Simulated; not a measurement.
# CdNSc3, a composed functional: a self-consistent calculation at fixed positions

Program: an electronic-structure code (development build), plane waves with its own PAW datasets. The cell is a known structure type with other elements put in, at an estimated volume, with no exact symmetry. It was generated, and needn't be a real material.

## Input

Lengths are in Å, energies in eV and positions fractional. Keys for the starting density, mixing and convergence are left out.

```yaml
crystal:
  lattice:
    - [4.27936181, -0.00181468, -0.01028087]
    - [-0.00181468, 4.43317933, 0.06212234]
    - [-0.01028087, 0.06212234, 4.46022546]
  atoms:
    - { symbol: Cd, position: [0.996284, 0.986246, 0.001983] }
    - { symbol: "N", position: [0.480656, 0.476201, 0.517426] }
    - { symbol: Sc, position: [0.497479, 0.478669, 0.005722] }
    - { symbol: Sc, position: [0.995545, 0.493977, 0.500425] }
    - { symbol: Sc, position: [0.52754, 0.982475, 0.535176] }
kpoints:
  mp_grid: { grid: [4, 4, 4], shift: [0.5, 0.0, 0.5] }
magnetization:
  spin_polarized: false
scf:
  occupations: { method: fermi_dirac }
  lower_state_search: "off"
hamiltonian:
  pseudopotentials: { kind: paw }
  xc: { exchange: { b88: 0.22, rpw86: 0.78 }, correlation: lyp }
basis:
  ecutwfc: 420
```

## Result

- Free energy: -15144.9378 eV per cell, -3028.9876 eV per atom (its zero depends on the PAW datasets)
- Energy extrapolated to zero smearing: -15144.8891 eV per cell
- Valence electrons: 58
- k-points at the start of the run: 32
- Spin: not polarised

Electrons near each atom are the smooth valence density's integral over a sphere (radii in Å: Cd 1.40, N 1.02, Sc 1.40). The spheres may overlap, only waves up to 11 Å⁻¹ are summed, and the values aren't ionic charges.

| Atom | Electrons |
|---|---|
| Cd 1 | 19.02 |
| N 2 | 5.03 |
| Sc 3 | 9.74 |
| Sc 4 | 9.86 |
| Sc 5 | 9.76 |

Long-wave Fourier components of the smooth valence density, as its integral over the cell times exp(-iG·r), in electrons:

| h k l | d, Å | Re | Im |
|---|---|---|---|
| 0 0 1 | 4.459 | 4.23 | 1.81 |
| 0 1 0 | 4.432 | 4.03 | 0.28 |
| 1 0 0 | 4.279 | 4.15 | 1.36 |
| 0 1 1 | 3.188 | 11.1 | 1.50 |
| 0 1 -1 | 3.100 | 11.1 | -0.65 |
| 1 0 -1 | 3.095 | 10.7 | 1.11 |
| 1 0 1 | 3.080 | 10.3 | -2.30 |
| 1 -1 0 | 3.080 | 11.0 | 0.15 |
| 1 1 0 | 3.077 | 10.5 | 3.41 |
| 1 -1 -1 | 2.561 | 25.2 | -1.69 |
| 1 1 1 | 2.552 | 24.9 | 0.09 |
| 1 1 -1 | 2.514 | 24.8 | 2.50 |
| 1 -1 1 | 2.507 | 24.0 | -3.94 |
| 0 0 2 | 2.229 | 26.6 | -3.21 |

This state isn't known to be the ground state.
